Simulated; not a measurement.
# S4Rb4Mn2, PBE +U: a self-consistent calculation at fixed positions

Program: an electronic-structure code (development build), plane waves with its own PAW datasets. The cell is strained, with displaced atoms. It was generated, and needn't be a real material.

## Input

Lengths are in Å, energies in eV and positions fractional. Keys for the starting density, mixing and convergence are left out.

```yaml
crystal:
  lattice:
    - [-0.005661, 0.00502, 6.38473]
    - [7.067565, 0.093362, -0.006403]
    - [3.622776, 6.526499, -3.190327]
  atoms:
    - { symbol: S, position: [0.867422, 0.308566, 0.797717] }
    - { symbol: S, position: [0.065392, 0.73145, 0.163464] }
    - { symbol: S, position: [0.644672, 0.003973, 0.228042] }
    - { symbol: S, position: [0.377143, 0.939445, 0.807155] }
    - { symbol: Rb, position: [0.128207, 0.191806, 0.307167] }
    - { symbol: Rb, position: [0.900183, 0.791512, 0.714841] }
    - { symbol: Rb, position: [0.396743, 0.447265, 0.753954] }
    - { symbol: Rb, position: [0.635072, 0.53887, 0.271867] }
    - { symbol: Mn, position: [0.245169, 0.980819, 0.964483] }
    - { symbol: Mn, position: [0.757055, 0.06027, 0.008223] }
kpoints:
  mp_grid: { grid: [3, 3, 3], shift: [0.0, 0.5, 0.5] }
magnetization:
  spin_polarized: true
scf:
  occupations: { method: fermi_dirac }
hamiltonian:
  pseudopotentials: { kind: paw }
  xc: pbe
  hubbard:
    projectors: all-electron-ortho-atomic
    sites: [{ species: Mn, l: d, u_eff: 5.87 }]
    double_counting: amf
basis:
  ecutwfc: 420
```

## Result

- Free energy: -24487.9036 eV per cell, -2448.7904 eV per atom (its zero depends on the PAW datasets)
- Energy extrapolated to zero smearing: -24487.9036 eV per cell
- Valence electrons: 90
- k-points at the start of the run: 14
- Spin: collinear
- Total spin moment of the cell: about 0.0 μB

Electrons near each atom are the smooth valence density's integral over a sphere (radii in Å: S 1.32, Rb 1.40, Mn 1.40). The spheres may overlap, only waves up to 11 Å⁻¹ are summed, and the values aren't ionic charges. The spin moments are the program's own, from other spheres that don't overlap.

| Atom | Electrons | Spin moment, μB |
|---|---|---|
| S 1 | 5.46 | -0.01 |
| S 2 | 5.35 | 0.01 |
| S 3 | 5.56 | -0.02 |
| S 4 | 5.81 | 0.02 |
| Rb 5 | 7.47 | 0.01 |
| Rb 6 | 7.50 | 0.00 |
| Rb 7 | 7.51 | 0.00 |
| Rb 8 | 7.49 | 0.00 |
| Mn 9 | 14.68 | -0.53 |
| Mn 10 | 14.70 | 0.58 |

Long-wave Fourier components of the smooth valence density, as its integral over the cell times exp(-iG·r), in electrons:

| h k l | d, Å | Re | Im |
|---|---|---|---|
| 0 0 1 | 6.481 | 28.7 | 2.88 |
| 0 1 1 | 6.274 | 24.2 | -1.02 |
| 0 1 0 | 6.136 | 24.0 | -1.56 |
| 1 0 0 | 5.731 | 2.69 | 2.29 |
| 1 0 -1 | 5.724 | -5.94 | 0.67 |
| 1 -1 -1 | 4.742 | -17.6 | 1.51 |
| 1 1 0 | 4.733 | 7.34 | -1.34 |
| 1 -1 -2 | 3.857 | -15.1 | 1.02 |
| 1 1 1 | 3.857 | 4.77 | 3.25 |
| 1 -1 0 | 3.797 | 2.34 | -3.76 |
| 1 1 -1 | 3.788 | 10.5 | -1.55 |
| 0 1 2 | 3.730 | 31.6 | 0.55 |
| 0 1 -1 | 3.643 | 24.3 | -1.51 |
| 1 0 1 | 3.581 | 5.22 | -0.78 |

This state isn't known to be the ground state.
